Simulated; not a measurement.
# Zn2Ce2, PBE: a self-consistent calculation at fixed positions

Program: an electronic-structure code (development build), plane waves with its own PAW datasets. The cell matches entry 1524573 of the Crystallography Open Database, at 1.037 times its volume per atom.

## Input

Lengths are in Å, energies in eV and positions fractional. Keys for the starting density, mixing and convergence are left out.

```yaml
crystal:
  lattice:
    - [3.74167879, 3.74167879, 0.0]
    - [0.0, 3.74167879, 3.74167879]
    - [3.74167879, 0.0, 3.74167879]
  atoms:
    - { symbol: Zn, position: [0.25, 0.25, 0.25] }
    - { symbol: Zn, position: [0.75, 0.75, 0.75] }
    - { symbol: Ce, position: [0.0, 0.0, 0.0], spin: 1.0 }
    - { symbol: Ce, position: [0.5, 0.5, 0.5], spin: 1.0 }
kpoints:
  mp_grid: { grid: [4, 4, 4], shift: [0.0, 0.0, 0.0] }
magnetization:
  spin_polarized: true
scf:
  occupations: { method: fermi_dirac }
hamiltonian:
  pseudopotentials: { kind: paw }
  xc: pbe
basis:
  ecutwfc: 420
```

## Result

- Free energy: -19790.0870 eV per cell, -4947.5217 eV per atom (its zero depends on the PAW datasets)
- Energy extrapolated to zero smearing: -19789.8402 eV per cell
- Valence electrons: 48
- k-points at the start of the run: 8
- Spin: collinear
- Total spin moment of the cell: about 2.4 μB

Electrons near each atom are the smooth valence density's integral over a sphere (radii in Å: Zn 1.40, Ce 1.40). The spheres may overlap, only waves up to 11 Å⁻¹ are summed, and the values aren't ionic charges. The spin moments are the program's own, from other spheres that don't overlap.

| Atom | Electrons | Spin moment, μB |
|---|---|---|
| Zn 1 | 11.18 | 0.04 |
| Zn 2 | 11.18 | 0.04 |
| Ce 3 | 9.34 | 0.94 |
| Ce 4 | 9.34 | 0.94 |

Long-wave Fourier components of the smooth valence density, as its integral over the cell times exp(-iG·r), in electrons:

| h k l | d, Å | Re | Im |
|---|---|---|---|
| 1 1 0 | 3.742 | -6.41 | 0.00 |
| 0 1 1 | 3.742 | -6.41 | 0.00 |
| 1 0 1 | 3.742 | -6.41 | 0.00 |
| 0 1 -1 | 2.646 | 22.8 | 0.00 |
| 1 0 -1 | 2.646 | 22.8 | 0.00 |
| 1 2 1 | 2.646 | 22.8 | 0.00 |
| 1 -1 0 | 2.646 | 22.8 | 0.00 |
| 2 1 1 | 2.646 | 22.8 | 0.00 |
| 1 1 2 | 2.646 | 22.8 | 0.00 |
| 0 2 0 | 2.160 | -9.09 | 0.00 |
| 2 0 0 | 2.160 | -9.09 | 0.00 |
| 2 2 2 | 2.160 | -9.09 | 0.00 |
| 0 0 2 | 2.160 | -9.09 | 0.00 |
| 2 2 0 | 1.871 | 14.3 | 0.00 |

This state isn't known to be the ground state. An open f shell has many self-consistent states, and a run often ends in a higher one.
